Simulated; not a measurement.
# Ge2Cd2Pt4, a composed functional: a self-consistent calculation at fixed positions

Program: an electronic-structure code (development build), plane waves with its own PAW datasets. The cell is a known structure type with other elements put in, then strained and with its atoms displaced. It was generated, and needn't be a real material.

## Input

Lengths are in Å, energies in eV and positions fractional. Keys for the starting density, mixing and convergence are left out.

```yaml
crystal:
  lattice:
    - [-0.021305, 5.82327, -0.007342]
    - [5.672992, -0.021305, -0.042661]
    - [2.865861, 2.90787, -5.472328]
  atoms:
    - { symbol: Ge, position: [0.499944, 0.499766, 0.003504] }
    - { symbol: Ge, position: [0.25643, 0.749189, 0.502661] }
    - { symbol: Cd, position: [0.991823, 0.995679, 0.005034] }
    - { symbol: Cd, position: [0.76037, 0.258441, 0.49058] }
    - { symbol: Pt, position: [0.374582, 0.397311, 0.763648] }
    - { symbol: Pt, position: [0.598011, 0.127517, 0.249699] }
    - { symbol: Pt, position: [0.860396, 0.838697, 0.76399] }
    - { symbol: Pt, position: [0.168669, 0.628973, 0.245432] }
kpoints:
  mp_grid: { grid: [2, 3, 2], shift: [0, 0, 0] }
magnetization:
  spin_polarized: false
scf:
  occupations: { method: fermi_dirac }
hamiltonian:
  pseudopotentials: { kind: paw }
  xc: { preset: r2scan0, exx: 0.364 }
basis:
  ecutwfc: 500
```

## Result

The hybrid ran on the mesh above. Its free energy and density were then corrected to a 4×4×4 mesh, by adding the change that an r2SCAN run showed between the two meshes.

- Free energy: -75264.0380 eV per cell, -9408.0047 eV per atom (its zero depends on the PAW datasets)
- Valence electrons: 140
- k-points at the start of the run: 8
- Spin: not polarised

Electrons near each atom are the smooth valence density's integral over a sphere (radii in Å: Ge 1.40, Cd 1.40, Pt 1.40). The spheres may overlap, only waves up to 11 Å⁻¹ are summed, and the values aren't ionic charges.

| Atom | Electrons |
|---|---|
| Ge 1 | 13.62 |
| Ge 2 | 13.29 |
| Cd 3 | 18.98 |
| Cd 4 | 18.93 |
| Pt 5 | 17.19 |
| Pt 6 | 17.23 |
| Pt 7 | 17.22 |
| Pt 8 | 17.22 |

Long-wave Fourier components of the smooth valence density, as its integral over the cell times exp(-iG·r), in electrons:

| h k l | d, Å | Re | Im |
|---|---|---|---|
| 0 0 1 | 5.447 | 3.16 | -1.74 |
| 1 0 1 | 5.141 | 0.52 | -0.89 |
| 1 0 0 | 5.130 | -0.17 | 2.47 |
| 0 1 1 | 5.062 | 0.66 | 1.79 |
| 0 1 0 | 5.001 | 0.21 | -0.86 |
| 1 -1 0 | 4.078 | 0.40 | 2.03 |
| 1 1 1 | 4.048 | 0.09 | 0.39 |
| 1 -1 -1 | 3.279 | 49.5 | -46.4 |
| 1 1 2 | 3.269 | 45.5 | -46.8 |
| 1 -1 1 | 3.251 | 50.6 | 45.6 |
| 1 1 0 | 3.230 | 47.5 | 44.3 |
| 1 0 2 | 3.085 | 6.31 | 6.57 |
| 0 1 2 | 3.079 | 8.01 | -6.93 |
| 1 0 -1 | 3.078 | 6.59 | -6.09 |

This state isn't known to be the ground state.
